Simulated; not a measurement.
# Cu2ZnSnS4, PBE: a self-consistent calculation at fixed positions

Program: an electronic-structure code (development build), plane waves with its own PAW datasets. The cell matches entry 4328658 of the Crystallography Open Database, at 1.005 times its volume per atom.

## Input

Lengths are in Å, energies in eV and positions fractional. Keys for the starting density, mixing and convergence are left out.

```yaml
crystal:
  lattice:
    - [0.0, 5.442653, 0.0]
    - [5.442653, 0.0, 0.0]
    - [2.721327, 2.721327, -5.433239]
  atoms:
    - { symbol: Cu, position: [0.0, 0.0, 0.0] }
    - { symbol: Cu, position: [0.75, 0.25, 0.5] }
    - { symbol: Zn, position: [0.25, 0.75, 0.5] }
    - { symbol: Sn, position: [0.5, 0.5, 0.0] }
    - { symbol: S, position: [0.37161, 0.88441, 0.74358] }
    - { symbol: S, position: [0.11559, 0.11519, 0.25642] }
    - { symbol: S, position: [0.88481, 0.37201, 0.74358] }
    - { symbol: S, position: [0.62799, 0.62839, 0.25642] }
kpoints:
  mp_grid: { grid: [4, 4, 4], shift: [0.0, 0.0, 0.5] }
magnetization:
  spin_polarized: false
scf:
  occupations: { method: fermi_dirac }
  lower_state_search: "off"
hamiltonian:
  pseudopotentials: { kind: paw }
  xc: pbe
basis:
  ecutwfc: 420
```

## Result

- Free energy: -26205.4761 eV per cell, -3275.6845 eV per atom (its zero depends on the PAW datasets)
- Energy extrapolated to zero smearing: -26205.4747 eV per cell
- Valence electrons: 88
- k-points at the start of the run: 12
- Spin: not polarised

Electrons near each atom are the smooth valence density's integral over a sphere (radii in Å: Cu 1.40, Zn 1.40, Sn 1.40, S 1.32). The spheres may overlap, only waves up to 11 Å⁻¹ are summed, and the values aren't ionic charges.

| Atom | Electrons |
|---|---|
| Cu 1 | 18.63 |
| Cu 2 | 18.66 |
| Zn 3 | 11.47 |
| Sn 4 | 12.38 |
| S 5 | 5.45 |
| S 6 | 5.45 |
| S 7 | 5.45 |
| S 8 | 5.45 |

Long-wave Fourier components of the smooth valence density, as its integral over the cell times exp(-iG·r), in electrons:

| h k l | d, Å | Re | Im |
|---|---|---|---|
| 0 0 1 | 5.433 | 0.14 | 0.00 |
| 0 1 0 | 4.866 | 6.58 | -6.76 |
| 0 1 1 | 4.866 | 6.58 | 6.76 |
| 1 0 0 | 4.866 | 6.58 | 6.76 |
| 1 0 1 | 4.866 | 6.58 | -6.76 |
| 1 -1 0 | 3.849 | 0.19 | 0.00 |
| 1 1 1 | 3.849 | 0.19 | 0.00 |
| 1 1 0 | 3.140 | 46.7 | -11.3 |
| 1 1 2 | 3.140 | 46.7 | 11.3 |
| 1 -1 1 | 3.140 | 46.7 | -11.3 |
| 1 -1 -1 | 3.140 | 46.7 | 11.3 |
| 0 1 2 | 3.015 | 6.25 | -6.22 |
| 0 1 -1 | 3.015 | 6.25 | 6.22 |
| 1 0 2 | 3.015 | 6.25 | 6.22 |

This state isn't known to be the ground state.
